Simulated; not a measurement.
# Ge2Ba2H2, r2SCAN: a self-consistent calculation at fixed positions

Program: an electronic-structure code (development build), plane waves with its own PAW datasets. The cell is a known structure type with other elements put in, at an estimated volume. It was generated, and needn't be a real material.

## Input

Lengths are in Å, energies in eV and positions fractional. Keys for the starting density, mixing and convergence are left out.

```yaml
crystal:
  lattice:
    - [4.270542, 0.0, 0.0]
    - [-2.135271, 3.698403, 0.0]
    - [0.0, 0.0, 9.251085]
  atoms:
    - { symbol: Ge, position: [0.3333, 0.6667, 0.25] }
    - { symbol: Ge, position: [0.6666, 0.3333, 0.75] }
    - { symbol: Ba, position: [0.0, 0.0, 0.0] }
    - { symbol: Ba, position: [0.0, 0.0, 0.5] }
    - { symbol: H, position: [0.3333, 0.6667, 0.75] }
    - { symbol: H, position: [0.6666, 0.3333, 0.25] }
kpoints:
  mp_grid: { grid: [5, 5, 2], shift: [0.0, 0.0, 0.0] }
magnetization:
  spin_polarized: false
scf:
  occupations: { method: fermi_dirac }
  lower_state_search: "off"
hamiltonian:
  pseudopotentials: { kind: paw }
  xc: r2scan
total_charge: 2
basis:
  ecutwfc: 500
```

## Result

- Free energy: -20581.1493 eV per cell, -3430.1915 eV per atom (its zero depends on the PAW datasets)
- Energy extrapolated to zero smearing: -20581.0834 eV per cell
- Valence electrons: 48
- k-points at the start of the run: 18
- Spin: not polarised

Electrons near each atom are the smooth valence density's integral over a sphere (radii in Å: Ge 1.40, Ba 1.40, H 0.66). The spheres may overlap, only waves up to 11 Å⁻¹ are summed, and the values aren't ionic charges.

| Atom | Electrons |
|---|---|
| Ge 1 | 12.46 |
| Ge 2 | 12.46 |
| Ba 3 | 7.23 |
| Ba 4 | 7.23 |
| H 5 | 0.49 |
| H 6 | 0.49 |

Long-wave Fourier components of the smooth valence density, as its integral over the cell times exp(-iG·r), in electrons:

| h k l | d, Å | Re | Im |
|---|---|---|---|
| 0 0 2 | 4.625 | -12.9 | 0.00 |
| 0 1 0 | 3.698 | -2.20 | 0.00 |
| 1 0 0 | 3.698 | -2.20 | 0.00 |
| 1 -1 0 | 3.698 | -2.20 | 0.00 |
| 0 1 1 | 3.434 | 16.7 | 0.00 |
| 0 1 -1 | 3.434 | -16.7 | 0.00 |
| 1 0 1 | 3.434 | -16.7 | -0.01 |
| 1 0 -1 | 3.434 | 16.7 | 0.01 |
| 1 -1 1 | 3.434 | 16.7 | 0.01 |
| 1 -1 -1 | 3.434 | -16.7 | -0.01 |
| 0 1 2 | 2.889 | 16.4 | 0.00 |
| 0 1 -2 | 2.889 | 16.4 | 0.00 |
| 1 0 2 | 2.889 | 16.4 | 0.00 |
| 1 0 -2 | 2.889 | 16.4 | 0.00 |

This state isn't known to be the ground state.
